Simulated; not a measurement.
# V2Zn6, PBE: a self-consistent calculation at fixed positions

Program: an electronic-structure code (development build), plane waves with its own PAW datasets. The cell is strained, with displaced atoms. It was generated, and needn't be a real material.

## Input

Lengths are in Å, energies in eV and positions fractional. Keys for the starting density, mixing and convergence are left out.

```yaml
crystal:
  lattice:
    - [7.871322, -0.178813, 0.049318]
    - [-0.089406, 3.777494, -0.009975]
    - [0.024659, -0.009975, 3.868264]
  atoms:
    - { symbol: V, position: [0.98738, 0.015949, 0.007696] }
    - { symbol: V, position: [0.52646, 0.987394, 0.963902] }
    - { symbol: Zn, position: [0.014786, 0.532303, 0.525736] }
    - { symbol: Zn, position: [0.486246, 0.496598, 0.474777] }
    - { symbol: Zn, position: [0.255193, 0.00991, 0.514118] }
    - { symbol: Zn, position: [0.754143, 0.992377, 0.486894] }
    - { symbol: Zn, position: [0.244783, 0.512146, 0.986596] }
    - { symbol: Zn, position: [0.73957, 0.514836, 0.037603] }
kpoints:
  mp_grid: { grid: [3, 5, 5], shift: [0.0, 0.5, 0.0] }
magnetization:
  spin_polarized: false
scf:
  occupations: { method: fermi_dirac }
  lower_state_search: "off"
hamiltonian:
  pseudopotentials: { kind: paw }
  xc: pbe
basis:
  ecutwfc: 420
```

## Result

- Free energy: -25738.8030 eV per cell, -3217.3504 eV per atom (its zero depends on the PAW datasets)
- Energy extrapolated to zero smearing: -25738.7248 eV per cell
- Valence electrons: 98
- k-points at the start of the run: 38
- Spin: not polarised

Electrons near each atom are the smooth valence density's integral over a sphere (radii in Å: V 1.40, Zn 1.40). The spheres may overlap, only waves up to 11 Å⁻¹ are summed, and the values aren't ionic charges.

| Atom | Electrons |
|---|---|
| V 1 | 12.06 |
| V 2 | 12.12 |
| Zn 3 | 11.49 |
| Zn 4 | 11.51 |
| Zn 5 | 11.47 |
| Zn 6 | 11.56 |
| Zn 7 | 11.47 |
| Zn 8 | 11.58 |

Long-wave Fourier components of the smooth valence density, as the integral over the cell of the density times exp(-iG·r), in electrons:

| h k l | d, Å | Re | Im |
|---|---|---|---|
| 1 0 0 | 7.864 | -0.32 | 0.94 |
| 2 0 0 | 3.932 | -0.29 | -2.56 |
| 0 0 1 | 3.868 | 0.25 | 0.40 |
| 0 1 0 | 3.775 | 0.58 | 2.98 |
| 1 0 1 | 3.488 | 4.27 | 4.13 |
| 1 -1 0 | 3.466 | 1.56 | 3.54 |
| 1 0 -1 | 3.454 | -4.04 | 3.07 |
| 1 1 0 | 3.343 | -0.54 | 4.22 |
| 2 -1 0 | 2.788 | -1.60 | 1.27 |
| 2 0 1 | 2.775 | 0.34 | -1.20 |
| 2 0 -1 | 2.740 | -1.50 | -6.07 |
| 0 1 -1 | 2.708 | -0.61 | -2.73 |
| 0 1 1 | 2.695 | -1.16 | 2.44 |
| 2 1 0 | 2.662 | -0.17 | 1.27 |

This state isn't known to be the ground state.
